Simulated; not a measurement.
# NaBiCs2Cl6, r2SCAN: a self-consistent calculation at fixed positions

Program: an electronic-structure code (development build), plane waves with its own PAW datasets. The cell is strained, with displaced atoms. It was generated, and needn't be a real material.

## Input

Lengths are in Å, energies in eV and positions fractional. Keys for the starting density, mixing and convergence are left out.

```yaml
crystal:
  lattice:
    - [-0.16866, 5.151972, 5.131635]
    - [5.158372, -0.16877, 5.131745]
    - [5.208072, 5.201781, -0.21847]
  atoms:
    - { symbol: Na, position: [0.990585, 0.020468, 0.996862] }
    - { symbol: Bi, position: [0.499173, 0.513263, 0.502246] }
    - { symbol: Cs, position: [0.260788, 0.227796, 0.243779] }
    - { symbol: Cs, position: [0.735406, 0.768496, 0.736768] }
    - { symbol: Cl, position: [0.759732, 0.261404, 0.246751] }
    - { symbol: Cl, position: [0.270318, 0.732726, 0.256685] }
    - { symbol: Cl, position: [0.23935, 0.752796, 0.760268] }
    - { symbol: Cl, position: [0.757314, 0.254971, 0.747736] }
    - { symbol: Cl, position: [0.264662, 0.251083, 0.731861] }
    - { symbol: Cl, position: [0.74381, 0.741966, 0.25562] }
kpoints:
  mp_grid: { grid: [3, 3, 3], shift: [0.5, 0.5, 0.0] }
magnetization:
  spin_polarized: false
scf:
  occupations: { method: fermi_dirac }
  lower_state_search: "off"
hamiltonian:
  pseudopotentials: { kind: paw }
  xc: r2scan
basis:
  ecutwfc: 500
```

## Result

- Free energy: -31790.6837 eV per cell, -3179.0684 eV per atom (its zero depends on the PAW datasets)
- Energy extrapolated to zero smearing: -31790.6837 eV per cell
- Valence electrons: 84
- k-points at the start of the run: 14
- Spin: not polarised

Electrons near each atom are the smooth valence density's integral over a sphere (radii in Å: Na 1.40, Bi 1.40, Cs 1.40, Cl 1.28). The spheres may overlap, only waves up to 11 Å⁻¹ are summed, and the values aren't ionic charges.

| Atom | Electrons |
|---|---|
| Na 1 | 8.38 |
| Bi 2 | 12.73 |
| Cs 3 | 6.68 |
| Cs 4 | 6.68 |
| Cl 5 | 6.26 |
| Cl 6 | 6.29 |
| Cl 7 | 6.26 |
| Cl 8 | 6.27 |
| Cl 9 | 6.27 |
| Cl 10 | 6.30 |

Long-wave Fourier components of the smooth valence density, as the integral over the cell of the density times exp(-iG·r), in electrons:

| h k l | d, Å | Re | Im |
|---|---|---|---|
| 0 0 1 | 6.191 | -5.27 | 0.33 |
| 0 1 0 | 6.113 | -4.06 | -0.11 |
| 1 0 0 | 6.112 | -5.78 | 0.49 |
| 1 1 1 | 5.855 | -5.16 | 0.71 |
| 0 1 1 | 5.263 | 18.7 | -1.11 |
| 1 0 1 | 5.257 | 18.9 | 0.72 |
| 1 1 0 | 5.234 | 18.7 | -2.69 |
| 1 0 -1 | 3.792 | 16.3 | -0.25 |
| 0 1 -1 | 3.790 | 16.1 | -2.70 |
| 1 -1 0 | 3.765 | 15.9 | 2.47 |
| 1 1 2 | 3.676 | 15.7 | 2.13 |
| 1 2 1 | 3.635 | 15.4 | -1.86 |
| 2 1 1 | 3.633 | 15.7 | 0.78 |
| 1 1 -1 | 3.227 | 0.83 | -0.18 |

This state isn't known to be the ground state.
